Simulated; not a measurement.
# GeBaAg2Se4S, a composed functional: a self-consistent calculation at fixed positions

Program: an electronic-structure code (development build), plane waves with its own PAW datasets. The cell is a crystal's, with a point defect. It was generated, and needn't be a real material.

## Input

Lengths are in Å, energies in eV and positions fractional. Keys for the starting density, mixing and convergence are left out.

```yaml
crystal:
  lattice:
    - [-3.684883, 3.695312, 4.441512]
    - [3.28515, -3.644683, 4.055103]
    - [3.845013, 3.800294, -4.396956]
  atoms:
    - { symbol: Ge, position: [0.526526, 0.508455, 0.061116] }
    - { symbol: Ba, position: [0.979477, 0.00896, 0.005138] }
    - { symbol: Ag, position: [0.678761, 0.196553, 0.505048] }
    - { symbol: Ag, position: [0.264159, 0.754316, 0.458542] }
    - { symbol: Se, position: [0.854724, 0.892087, 0.37478] }
    - { symbol: Se, position: [0.411717, 0.41234, 0.576522] }
    - { symbol: Se, position: [0.156458, 0.518238, 0.012176] }
    - { symbol: Se, position: [0.487614, 0.15276, 0.993545] }
    - { symbol: S, position: [0.450593, 0.866883, 0.991448] }
kpoints:
  mp_grid: { grid: [2, 2, 2], shift: [0, 0, 0] }
magnetization:
  spin_polarized: false
scf:
  occupations: { method: gaussian, width: 0.0593 }
hamiltonian:
  pseudopotentials: { kind: paw }
  xc: { exchange: pbesol, correlation: pbesol, exx: { coeff: 0.274 } }
total_charge: -2
basis:
  ecutwfc: 420
```

## Result

The hybrid ran on the mesh above. Its free energy and density were then corrected to a 3×4×4 mesh, by adding the change that a PBEsol run showed between the two meshes.

- Free energy: -47882.8635 eV per cell, -5320.3182 eV per atom (its zero depends on the PAW datasets)
- Valence electrons: 134
- k-points at the start of the run: 8
- Spin: not polarised

Electrons near each atom are the smooth valence density's integral over a sphere (radii in Å: Ge 1.40, Ba 1.40, Ag 1.40, Se 1.40, S 1.32). The spheres may overlap, only waves up to 11 Å⁻¹ are summed, and the values aren't ionic charges.

| Atom | Electrons |
|---|---|
| Ge 1 | 13.56 |
| Ba 2 | 7.39 |
| Ag 3 | 18.18 |
| Ag 4 | 18.07 |
| Se 5 | 15.28 |
| Se 6 | 15.12 |
| Se 7 | 15.25 |
| Se 8 | 16.31 |
| S 9 | 6.32 |

Long-wave Fourier components of the smooth valence density, as its integral over the cell times exp(-iG·r), in electrons:

| h k l | d, Å | Re | Im |
|---|---|---|---|
| 1 0 -1 | 5.715 | -8.50 | -3.10 |
| 1 0 0 | 5.652 | -28.2 | -9.44 |
| 0 1 -1 | 5.569 | -25.5 | 1.20 |
| 0 0 1 | 5.270 | -4.32 | -12.1 |
| 0 1 0 | 5.202 | -3.60 | -3.86 |
| 1 -1 0 | 5.043 | -6.69 | 3.22 |
| 1 1 -1 | 4.234 | -33.6 | -7.69 |
| 1 -1 1 | 3.745 | 8.91 | -4.45 |
| 1 -1 -1 | 3.551 | 2.89 | 2.35 |
| 1 1 -2 | 3.402 | 24.0 | 35.0 |
| 2 0 -1 | 3.374 | 39.6 | -23.2 |
| 1 1 0 | 3.208 | 27.3 | 43.7 |
| 0 1 -2 | 3.169 | 11.1 | -35.7 |
| 1 0 -2 | 3.132 | -16.6 | -30.9 |

This state isn't known to be the ground state.
